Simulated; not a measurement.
# Rh2P, a composed functional: a self-consistent calculation at fixed positions

Program: an electronic-structure code (development build), plane waves with its own PAW datasets. The cell matches entry 1539071 of the Crystallography Open Database, at 1.047 times its volume per atom.

## Input

Lengths are in Å, energies in eV and positions fractional. Keys for the starting density, mixing and convergence are left out.

```yaml
crystal:
  lattice:
    - [0.0, 2.791569, 2.791569]
    - [2.791569, 0.0, 2.791569]
    - [2.791569, 2.791569, 0.0]
  atoms:
    - { symbol: Rh, position: [0.25, 0.25, 0.25] }
    - { symbol: Rh, position: [0.75, 0.75, 0.75] }
    - { symbol: P, position: [0.0, 0.0, 0.0] }
kpoints:
  mp_grid: { grid: [3, 3, 3], shift: [0, 0, 0] }
magnetization:
  spin_polarized: false
scf:
  occupations: { method: gaussian, width: 0.2305 }
hamiltonian:
  pseudopotentials: { kind: paw }
  xc:
    exchange: pbe
    correlation: pbe
    exx: { coeff: 0.204, omega: 0.11 }
basis:
  ecutwfc: 420
```

## Result

The hybrid ran on the mesh above. Its free energy and density were then corrected to a 6×6×6 mesh, by adding the change that a PBE run showed between the two meshes.

- Free energy: -13567.5510 eV per cell, -4522.5170 eV per atom (its zero depends on the PAW datasets)
- Valence electrons: 39
- k-points at the start of the run: 4
- Spin: not polarised

Electrons near each atom are the smooth valence density's integral over a sphere (radii in Å: Rh 1.40, P 1.39). The spheres may overlap, only waves up to 11 Å⁻¹ are summed, and the values aren't ionic charges.

| Atom | Electrons |
|---|---|
| Rh 1 | 16.54 |
| Rh 2 | 16.54 |
| P 3 | 5.25 |

Long-wave Fourier components of the smooth valence density, as its integral over the cell times exp(-iG·r), in electrons:

| h k l | d, Å | Re | Im |
|---|---|---|---|
| 0 1 0 | 3.223 | 1.96 | 0.00 |
| 1 0 0 | 3.223 | 1.96 | 0.00 |
| 0 0 1 | 3.223 | 1.96 | 0.00 |
| 1 1 1 | 3.223 | 1.96 | 0.00 |
| 0 1 1 | 2.792 | -18.6 | 0.00 |
| 1 0 1 | 2.792 | -18.6 | 0.00 |
| 1 1 0 | 2.792 | -18.6 | 0.00 |
| 0 1 -1 | 1.974 | 13.3 | 0.00 |
| 1 0 -1 | 1.974 | 13.3 | 0.00 |
| 1 1 2 | 1.974 | 13.3 | 0.00 |
| 1 2 1 | 1.974 | 13.3 | 0.00 |
| 1 -1 0 | 1.974 | 13.3 | 0.00 |
| 2 1 1 | 1.974 | 13.3 | 0.00 |
| 0 1 2 | 1.683 | -0.16 | 0.00 |

This state isn't known to be the ground state.
